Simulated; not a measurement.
# Si2Os2Nd, r2SCAN: a self-consistent calculation at fixed positions

Program: an electronic-structure code (development build), plane waves with its own PAW datasets. The cell matches entry 1538246 of the Crystallography Open Database, at 1.035 times its volume per atom.

## Input

Lengths are in Å, energies in eV and positions fractional. Keys for the starting density, mixing and convergence are left out.

```yaml
crystal:
  lattice:
    - [-2.10579762, 2.10579762, 4.99625584]
    - [2.10579762, -2.10579762, 4.99625584]
    - [2.10579762, 2.10579762, -4.99625584]
  atoms:
    - { symbol: Si, position: [0.375, 0.375, 0.0] }
    - { symbol: Si, position: [0.625, 0.625, 0.0] }
    - { symbol: Os, position: [0.75, 0.25, 0.5] }
    - { symbol: Os, position: [0.25, 0.75, 0.5] }
    - { symbol: Nd, position: [0.0, 0.0, 0.0] }
kpoints:
  mp_grid: { grid: [5, 5, 6], shift: [0.5, 0.5, 0.5] }
magnetization:
  spin_polarized: false
scf:
  occupations: { method: gaussian, width: 0.0259 }
  lower_state_search: standard
hamiltonian:
  pseudopotentials: { kind: paw }
  xc: r2scan
basis:
  ecutwfc: 500
```

## Result

- Free energy: -31419.4908 eV per cell, -6283.8982 eV per atom (its zero depends on the PAW datasets)
- Energy extrapolated to zero smearing: -31419.4892 eV per cell
- Valence electrons: 54
- k-points at the start of the run: 45
- Spin: not polarised

Electrons near each atom are the smooth valence density's integral over a sphere (radii in Å: Si 1.40, Os 1.40, Nd 1.40). The spheres may overlap, only waves up to 11 Å⁻¹ are summed, and the values aren't ionic charges.

| Atom | Electrons |
|---|---|
| Si 1 | 3.91 |
| Si 2 | 3.91 |
| Os 3 | 15.01 |
| Os 4 | 15.01 |
| Nd 5 | 11.49 |

Long-wave Fourier components of the smooth valence density, as its integral over the cell times exp(-iG·r), in electrons:

| h k l | d, Å | Re | Im |
|---|---|---|---|
| 1 1 -1 | 4.996 | -15.7 | 0.00 |
| 0 1 0 | 3.881 | 5.91 | 0.00 |
| 0 1 -1 | 3.881 | 5.91 | 0.00 |
| 1 0 0 | 3.881 | 5.91 | 0.00 |
| 1 0 -1 | 3.881 | 5.91 | 0.00 |
| 0 0 1 | 2.978 | -9.57 | 0.00 |
| 1 -1 0 | 2.978 | -9.57 | 0.00 |
| 1 2 -2 | 2.612 | 6.28 | 0.00 |
| 1 2 -1 | 2.612 | 6.28 | 0.00 |
| 2 1 -2 | 2.612 | 6.28 | 0.00 |
| 2 1 -1 | 2.612 | 6.28 | 0.00 |
| 0 2 -1 | 2.558 | 20.2 | 0.00 |
| 1 1 0 | 2.558 | 20.2 | 0.00 |
| 1 1 -2 | 2.558 | 20.2 | 0.00 |

This state isn't known to be the ground state.
